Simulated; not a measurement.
# OH2, LDA: a self-consistent calculation at fixed positions

Program: an electronic-structure code (development build), plane waves with its own PAW datasets. The system is an isolated atom, molecule or cluster in a periodic box.

## Input

Lengths are in Å, energies in eV and positions fractional. Keys for the starting density, mixing and convergence are left out.

```yaml
crystal:
  lattice:
    - [9.203806, 0.0, 0.0]
    - [0.0, 9.918796, 0.0]
    - [0.0, 0.0, 9.019216]
  atoms:
    - { symbol: O, position: [0.538493569, 0.478181299, 0.470951749] }
    - { symbol: H, position: [0.461506431, 0.428239052, 0.529048251] }
    - { symbol: H, position: [0.524929617, 0.571760948, 0.498024097] }
kpoints:
  mp_grid: { grid: [1, 1, 1], shift: [0.0, 0.0, 0.0] }
magnetization:
  spin_polarized: false
scf:
  occupations: { method: fermi_dirac }
  lower_state_search: "off"
hamiltonian:
  pseudopotentials: { kind: paw }
  xc: lda
basis:
  ecutwfc: 420
```

## Result

- Free energy: -586.1232 eV per cell, -195.3744 eV per atom (its zero depends on the PAW datasets)
- Energy extrapolated to zero smearing: -586.1232 eV per cell
- Valence electrons: 8
- k-points at the start of the run: 1
- Spin: not polarised

Electrons near each atom are the smooth valence density's integral over a sphere (radii in Å: O 0.95, H 0.66). The spheres may overlap, only waves up to 11 Å⁻¹ are summed, and the values aren't ionic charges.

| Atom | Electrons |
|---|---|
| O 1 | 5.90 |
| H 2 | 0.93 |
| H 3 | 1.04 |

Long-wave Fourier components of the smooth valence density, as its integral over the cell times exp(-iG·r), in electrons:

| h k l | d, Å | Re | Im |
|---|---|---|---|
| 0 1 0 | 9.919 | -7.54 | -0.88 |
| 1 0 0 | 9.204 | -7.44 | 1.47 |
| 0 0 1 | 9.019 | -7.51 | -1.04 |
| 1 1 0 | 6.747 | 7.14 | -0.60 |
| 1 -1 0 | 6.747 | 6.90 | -2.21 |
| 0 1 1 | 6.673 | 6.98 | 1.82 |
| 0 1 -1 | 6.673 | 7.20 | -0.18 |
| 1 0 1 | 6.442 | 7.26 | -0.41 |
| 1 0 -1 | 6.442 | 6.74 | -2.35 |
| 1 1 1 | 5.402 | -6.87 | -0.41 |
| 1 1 -1 | 5.402 | -6.57 | 1.55 |
| 1 -1 1 | 5.402 | -6.84 | 1.19 |
| 1 -1 -1 | 5.402 | -6.15 | 2.97 |
| 0 2 0 | 4.959 | 6.34 | 1.56 |

This state isn't known to be the ground state.
